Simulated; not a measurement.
# I4Tl2Pd2, PBE: a self-consistent calculation at fixed positions

Program: an electronic-structure code (development build), plane waves with its own PAW datasets. The cell is a known structure type with other elements put in, at an estimated volume. It was generated, and needn't be a real material.

## Input

Lengths are in Å, energies in eV and positions fractional. Keys for the starting density, mixing and convergence are left out.

```yaml
crystal:
  lattice:
    - [-4.140086, 4.140086, 3.802525]
    - [4.140086, -4.140086, 3.802525]
    - [4.140086, 4.140086, -3.802525]
  atoms:
    - { symbol: I, position: [0.682, 0.182, 0.864] }
    - { symbol: I, position: [0.182, 0.318, 0.5] }
    - { symbol: I, position: [0.318, 0.818, 0.136] }
    - { symbol: I, position: [0.818, 0.682, 0.5] }
    - { symbol: Tl, position: [0.25, 0.25, 0.0] }
    - { symbol: Tl, position: [0.75, 0.75, 0.0] }
    - { symbol: Pd, position: [0.25, 0.75, 0.5] }
    - { symbol: Pd, position: [0.75, 0.25, 0.5] }
kpoints:
  mp_grid: { grid: [3, 3, 3], shift: [0.5, 0.5, 0.5] }
magnetization:
  spin_polarized: false
scf:
  occupations: { method: fermi_dirac, width: 0.0164 }
  lower_state_search: "off"
hamiltonian:
  pseudopotentials: { kind: paw }
  xc: pbe
basis:
  ecutwfc: 420
```

## Result

- Free energy: -66887.1485 eV per cell, -8360.8936 eV per atom (its zero depends on the PAW datasets)
- Energy extrapolated to zero smearing: -66887.1444 eV per cell
- Valence electrons: 130
- k-points at the start of the run: 6
- Spin: not polarised

Electrons near each atom are the smooth valence density's integral over a sphere (radii in Å: I 1.40, Tl 1.40, Pd 1.40). The spheres may overlap, only waves up to 11 Å⁻¹ are summed, and the values aren't ionic charges.

| Atom | Electrons |
|---|---|
| I 1 | 15.04 |
| I 2 | 15.04 |
| I 3 | 15.04 |
| I 4 | 15.04 |
| Tl 5 | 11.13 |
| Tl 6 | 11.13 |
| Pd 7 | 17.02 |
| Pd 8 | 17.02 |

Long-wave Fourier components of the smooth valence density, as its integral over the cell times exp(-iG·r), in electrons:

| h k l | d, Å | Re | Im |
|---|---|---|---|
| 0 0 1 | 5.855 | -20.5 | 0.00 |
| 1 -1 0 | 5.855 | -20.5 | 0.00 |
| 1 -1 1 | 4.140 | 13.1 | 0.00 |
| 1 -1 -1 | 4.140 | 13.1 | 0.00 |
| 1 1 -1 | 3.803 | 3.89 | 0.00 |
| 0 1 1 | 3.329 | 30.1 | 0.00 |
| 0 1 -2 | 3.329 | -30.1 | 0.00 |
| 1 0 1 | 3.329 | -30.1 | 0.00 |
| 1 0 -2 | 3.329 | 30.1 | 0.00 |
| 1 -2 0 | 3.329 | -30.1 | 0.00 |
| 1 -2 1 | 3.329 | 30.1 | 0.00 |
| 2 -1 0 | 3.329 | 30.1 | 0.00 |
| 2 -1 -1 | 3.329 | -30.1 | 0.00 |
| 0 2 -1 | 3.189 | 2.47 | 0.00 |

This state isn't known to be the ground state.
